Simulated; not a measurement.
# Cr2Sb2, PBE: a self-consistent calculation at fixed positions

Program: an electronic-structure code (development build), plane waves with its own PAW datasets. The cell is a known structure type with other elements put in, at an estimated volume. It was generated, and needn't be a real material.

## Input

Lengths are in Å, energies in eV and positions fractional. Keys for the starting density, mixing and convergence are left out.

```yaml
crystal:
  lattice:
    - [2.72939776, 2.72939776, 0.0]
    - [-2.72939776, 2.72939776, 0.0]
    - [0.0, 0.0, 5.45879551]
  atoms:
    - { symbol: Cr, position: [0.0, 0.0, 0.0], spin: 3.0 }
    - { symbol: Cr, position: [0.5, 0.5, 0.5], spin: 3.0 }
    - { symbol: Sb, position: [0.0, 0.0, 0.5] }
    - { symbol: Sb, position: [0.5, 0.5, 0.0] }
kpoints:
  mp_grid: { grid: [5, 5, 4], shift: [0.5, 0.5, 0.5] }
magnetization:
  spin_polarized: true
scf:
  occupations: { method: gaussian, width: 0.029 }
hamiltonian:
  pseudopotentials: { kind: paw }
  xc: pbe
basis:
  ecutwfc: 420
```

## Result

- Free energy: -19723.2718 eV per cell, -4930.8180 eV per atom (its zero depends on the PAW datasets)
- Energy extrapolated to zero smearing: -19723.2715 eV per cell
- Valence electrons: 58
- k-points at the start of the run: 12
- Spin: collinear
- Total spin moment of the cell: about 6.1 μB

Electrons near each atom are the smooth valence density's integral over a sphere (radii in Å: Cr 1.40, Sb 1.40). The spheres may overlap, only waves up to 11 Å⁻¹ are summed, and the values aren't ionic charges. The spin moments are the program's own, from other spheres that don't overlap.

| Atom | Electrons | Spin moment, μB |
|---|---|---|
| Cr 1 | 13.23 | 3.04 |
| Cr 2 | 13.23 | 3.04 |
| Sb 3 | 13.31 | -0.15 |
| Sb 4 | 13.31 | -0.15 |

Long-wave Fourier components of the smooth valence density, as the integral over the cell of the density times exp(-iG·r), in electrons:

| h k l | d, Å | Re | Im |
|---|---|---|---|
| 1 0 1 | 3.152 | 0.86 | 0.00 |
| 1 0 -1 | 3.152 | 0.86 | 0.00 |
| 0 1 1 | 3.152 | 0.86 | 0.00 |
| 0 1 -1 | 3.152 | 0.86 | 0.00 |
| 1 1 0 | 2.729 | 33.9 | 0.00 |
| 1 -1 0 | 2.729 | 33.9 | 0.00 |
| 0 0 2 | 2.729 | 33.9 | 0.00 |
| 2 0 0 | 1.930 | 24.0 | 0.00 |
| 0 2 0 | 1.930 | 24.0 | 0.00 |
| 1 1 2 | 1.930 | 24.0 | 0.00 |
| 1 1 -2 | 1.930 | 24.0 | 0.00 |
| 1 -1 2 | 1.930 | 24.0 | 0.00 |
| 1 -1 -2 | 1.930 | 24.0 | 0.00 |
| 1 -2 1 | 1.646 | 1.49 | 0.00 |

This state isn't known to be the ground state.
